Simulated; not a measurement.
# Pd2FeC6N6, a composed functional: a self-consistent calculation at fixed positions

Program: an electronic-structure code (development build), plane waves with its own PAW datasets. The cell is a known structure type with other elements put in, then strained and with its atoms displaced. It was generated, and needn't be a real material.

## Input

Lengths are in Å, energies in eV and positions fractional. Keys for the starting density, mixing and convergence are left out.

```yaml
crystal:
  lattice:
    - [0.118447, 5.576228, 5.473694]
    - [5.089548, 0.29741, 5.294731]
    - [5.283162, 5.590878, 0.103797]
  atoms:
    - { symbol: Pd, position: [0.505648, 0.501738, 0.497481] }
    - { symbol: Pd, position: [0.248304, 0.252118, 0.249837] }
    - { symbol: Fe, position: [0.003859, 0.996481, 0.994689] }
    - { symbol: C, position: [0.808714, 0.189137, 0.189401] }
    - { symbol: C, position: [0.808149, 0.186044, 0.813046] }
    - { symbol: C, position: [0.195302, 0.810256, 0.807994] }
    - { symbol: C, position: [0.194957, 0.812223, 0.189571] }
    - { symbol: C, position: [0.811582, 0.808488, 0.187071] }
    - { symbol: C, position: [0.192605, 0.192372, 0.808489] }
    - { symbol: "N", position: [0.689271, 0.306408, 0.312991] }
    - { symbol: "N", position: [0.697322, 0.308873, 0.684717] }
    - { symbol: "N", position: [0.311243, 0.689293, 0.688392] }
    - { symbol: "N", position: [0.303218, 0.691154, 0.313776] }
    - { symbol: "N", position: [0.686674, 0.697327, 0.309334] }
    - { symbol: "N", position: [0.313668, 0.307499, 0.689838] }
kpoints:
  mp_grid: { grid: [3, 3, 3], shift: [0.0, 0.5, 0.0] }
magnetization:
  spin_polarized: false
scf:
  occupations: { method: fermi_dirac }
  lower_state_search: "off"
hamiltonian:
  pseudopotentials: { kind: paw }
  xc: { exchange: r2scan, correlation: pbesol }
basis:
  ecutwfc: 500
```

## Result

- Free energy: -22294.5356 eV per cell, -1486.3024 eV per atom (its zero depends on the PAW datasets)
- Energy extrapolated to zero smearing: -22294.3826 eV per cell
- Valence electrons: 106
- k-points at the start of the run: 14
- Spin: not polarised

Electrons near each atom are the smooth valence density's integral over a sphere (radii in Å: Pd 1.40, Fe 1.40, C 1.06, N 1.02). The spheres may overlap, only waves up to 11 Å⁻¹ are summed, and the values aren't ionic charges.

| Atom | Electrons |
|---|---|
| Pd 1 | 17.78 |
| Pd 2 | 16.80 |
| Fe 3 | 16.51 |
| C 4 | 4.28 |
| C 5 | 4.02 |
| C 6 | 4.33 |
| C 7 | 4.13 |
| C 8 | 4.16 |
| C 9 | 4.16 |
| N 10 | 5.27 |
| N 11 | 5.07 |
| N 12 | 5.28 |
| N 13 | 5.12 |
| N 14 | 5.18 |
| N 15 | 5.15 |

Long-wave Fourier components of the smooth valence density, as its integral over the cell times exp(-iG·r), in electrons:

| h k l | d, Å | Re | Im |
|---|---|---|---|
| 1 1 1 | 6.304 | -3.70 | 16.9 |
| 0 0 1 | 6.155 | -3.94 | -15.6 |
| 1 0 0 | 6.120 | -3.62 | -15.8 |
| 0 1 0 | 5.857 | -3.36 | -15.2 |
| 1 0 1 | 5.422 | 33.5 | -0.35 |
| 1 1 0 | 5.326 | 33.3 | -0.51 |
| 0 1 1 | 5.120 | 33.1 | 0.93 |
| 2 1 1 | 3.905 | 33.4 | -0.48 |
| 1 1 2 | 3.839 | 33.8 | 0.60 |
| 1 0 -1 | 3.722 | 33.3 | -1.15 |
| 0 1 -1 | 3.703 | 33.1 | -0.43 |
| 1 2 1 | 3.661 | 32.6 | -0.01 |
| 1 -1 0 | 3.616 | 32.4 | -0.33 |
| 2 1 2 | 3.348 | 0.38 | -11.4 |

This state isn't known to be the ground state.
